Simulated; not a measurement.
# S4Ba2Ru2, a composed functional: a self-consistent calculation at fixed positions

Program: an electronic-structure code (development build), plane waves with its own PAW datasets. The cell is a known structure type with other elements put in, then strained and with its atoms displaced. It was generated, and needn't be a real material.

## Input

Lengths are in Å, energies in eV and positions fractional. Keys for the starting density, mixing and convergence are left out.

```yaml
crystal:
  lattice:
    - [4.604754, 0.011263, -0.036885]
    - [0.011263, 4.522204, 0.064289]
    - [-0.074044, 0.129056, 9.160647]
  atoms:
    - { symbol: S, position: [0.754064, 0.258488, 0.497599] }
    - { symbol: S, position: [0.238567, 0.752477, 0.502083] }
    - { symbol: S, position: [0.274228, 0.261672, 0.157647] }
    - { symbol: S, position: [0.761422, 0.751326, 0.84471] }
    - { symbol: Ba, position: [0.265657, 0.249472, 0.81543] }
    - { symbol: Ba, position: [0.744694, 0.751025, 0.206358] }
    - { symbol: Ru, position: [0.252776, 0.256086, 0.416625] }
    - { symbol: Ru, position: [0.757828, 0.755366, 0.587529] }
kpoints:
  mp_grid: { grid: [4, 4, 2], shift: [0.0, 0.5, 0.5] }
magnetization:
  spin_polarized: false
scf:
  occupations: { method: fermi_dirac, width: 0.0288 }
  lower_state_search: "off"
hamiltonian:
  pseudopotentials: { kind: paw }
  xc: { exchange: { slater: 0.58, b88: 0.42 }, correlation: pbe }
basis:
  ecutwfc: 420
```

## Result

- Free energy: -26730.1897 eV per cell, -3341.2737 eV per atom (its zero depends on the PAW datasets)
- Energy extrapolated to zero smearing: -26730.1769 eV per cell
- Valence electrons: 76
- k-points at the start of the run: 16
- Spin: not polarised

Electrons near each atom are the smooth valence density's integral over a sphere (radii in Å: S 1.32, Ba 1.40, Ru 1.40). The spheres may overlap, only waves up to 11 Å⁻¹ are summed, and the values aren't ionic charges.

| Atom | Electrons |
|---|---|
| S 1 | 5.49 |
| S 2 | 5.50 |
| S 3 | 5.30 |
| S 4 | 5.30 |
| Ba 5 | 7.33 |
| Ba 6 | 7.34 |
| Ru 7 | 15.26 |
| Ru 8 | 15.25 |

Long-wave Fourier components of the smooth valence density, as its integral over the cell times exp(-iG·r), in electrons:

| h k l | d, Å | Re | Im |
|---|---|---|---|
| 0 0 1 | 9.157 | -24.9 | -0.13 |
| 1 0 0 | 4.604 | -0.32 | 0.06 |
| 0 0 2 | 4.579 | 7.96 | 1.03 |
| 0 1 0 | 4.521 | -0.45 | 0.04 |
| 1 0 -1 | 4.141 | 7.56 | -1.31 |
| 0 1 1 | 4.100 | -8.82 | 0.21 |
| 1 0 1 | 4.087 | -9.80 | 0.40 |
| 0 1 -1 | 4.009 | 8.92 | -1.17 |
| 1 0 -2 | 3.273 | -16.5 | -0.90 |
| 0 1 2 | 3.264 | 17.5 | -1.50 |
| 1 1 0 | 3.234 | -28.3 | 2.54 |
| 1 0 2 | 3.221 | 18.0 | -1.28 |
| 1 -1 0 | 3.217 | 28.2 | -0.95 |
| 0 1 -2 | 3.172 | -17.3 | -0.59 |

This state isn't known to be the ground state.
